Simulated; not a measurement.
# Ti2S6Ba2, r2SCAN: a self-consistent calculation at fixed positions

Program: an electronic-structure code (development build), plane waves with its own PAW datasets. The cell is disordered. It was generated, and needn't be a real material.

## Input

Lengths are in Å, energies in eV and positions fractional. Keys for the starting density, mixing and convergence are left out.

```yaml
crystal:
  lattice:
    - [6.0701, 0.587422, -0.090009]
    - [-1.229566, 6.465335, -0.408714]
    - [0.475807, -0.801373, 5.877729]
  atoms:
    - { symbol: Ti, position: [0.320873, 0.018833, 0.795217] }
    - { symbol: Ti, position: [0.982615, 0.43336, 0.846153] }
    - { symbol: S, position: [0.425996, 0.428871, 0.765192] }
    - { symbol: S, position: [0.657819, 0.178389, 0.142111] }
    - { symbol: S, position: [0.679173, 0.825876, 0.721783] }
    - { symbol: S, position: [0.424931, 0.800483, 0.104945] }
    - { symbol: S, position: [0.61895, 0.517697, 0.115251] }
    - { symbol: S, position: [0.815723, 0.868315, 0.082014] }
    - { symbol: Ba, position: [0.194349, 0.180313, 0.337971] }
    - { symbol: Ba, position: [0.031719, 0.670403, 0.40009] }
kpoints:
  mp_grid: { grid: [3, 3, 3], shift: [0.5, 0.0, 0.5] }
magnetization:
  spin_polarized: false
scf:
  occupations: { method: fermi_dirac, width: 0.0427 }
  lower_state_search: "off"
hamiltonian:
  pseudopotentials: { kind: paw }
  xc: r2scan
basis:
  ecutwfc: 500
```

## Result

- Free energy: -22370.4708 eV per cell, -2237.0471 eV per atom (its zero depends on the PAW datasets)
- Energy extrapolated to zero smearing: -22370.4398 eV per cell
- Valence electrons: 80
- k-points at the start of the run: 14
- Spin: not polarised

Electrons near each atom are the smooth valence density's integral over a sphere (radii in Å: Ti 1.40, S 1.32, Ba 1.40). The spheres may overlap, only waves up to 11 Å⁻¹ are summed, and the values aren't ionic charges.

| Atom | Electrons |
|---|---|
| Ti 1 | 10.55 |
| Ti 2 | 10.50 |
| S 3 | 5.27 |
| S 4 | 5.37 |
| S 5 | 5.30 |
| S 6 | 5.44 |
| S 7 | 5.44 |
| S 8 | 5.45 |
| Ba 9 | 7.48 |
| Ba 10 | 7.50 |

Long-wave Fourier components of the smooth valence density, as the integral over the cell of the density times exp(-iG·r), in electrons:

| h k l | d, Å | Re | Im |
|---|---|---|---|
| 0 1 0 | 6.428 | 0.41 | 1.06 |
| 1 0 0 | 6.071 | 0.24 | -4.63 |
| 0 0 1 | 5.817 | 13.2 | 5.10 |
| 0 1 -1 | 4.833 | -2.56 | 0.50 |
| 1 -1 0 | 4.604 | -2.79 | -6.38 |
| 1 0 1 | 4.274 | -1.05 | 5.31 |
| 1 1 0 | 4.245 | -16.1 | -7.37 |
| 1 0 -1 | 4.130 | -11.2 | 7.85 |
| 1 -1 1 | 3.958 | -4.66 | -1.70 |
| 0 1 1 | 3.932 | 1.77 | -1.99 |
| 1 1 -1 | 3.626 | -6.61 | 4.47 |
| 1 -1 -1 | 3.341 | -4.95 | 7.04 |
| 1 1 1 | 3.261 | 6.69 | -15.2 |
| 0 2 0 | 3.214 | 6.50 | 4.06 |

This state isn't known to be the ground state.
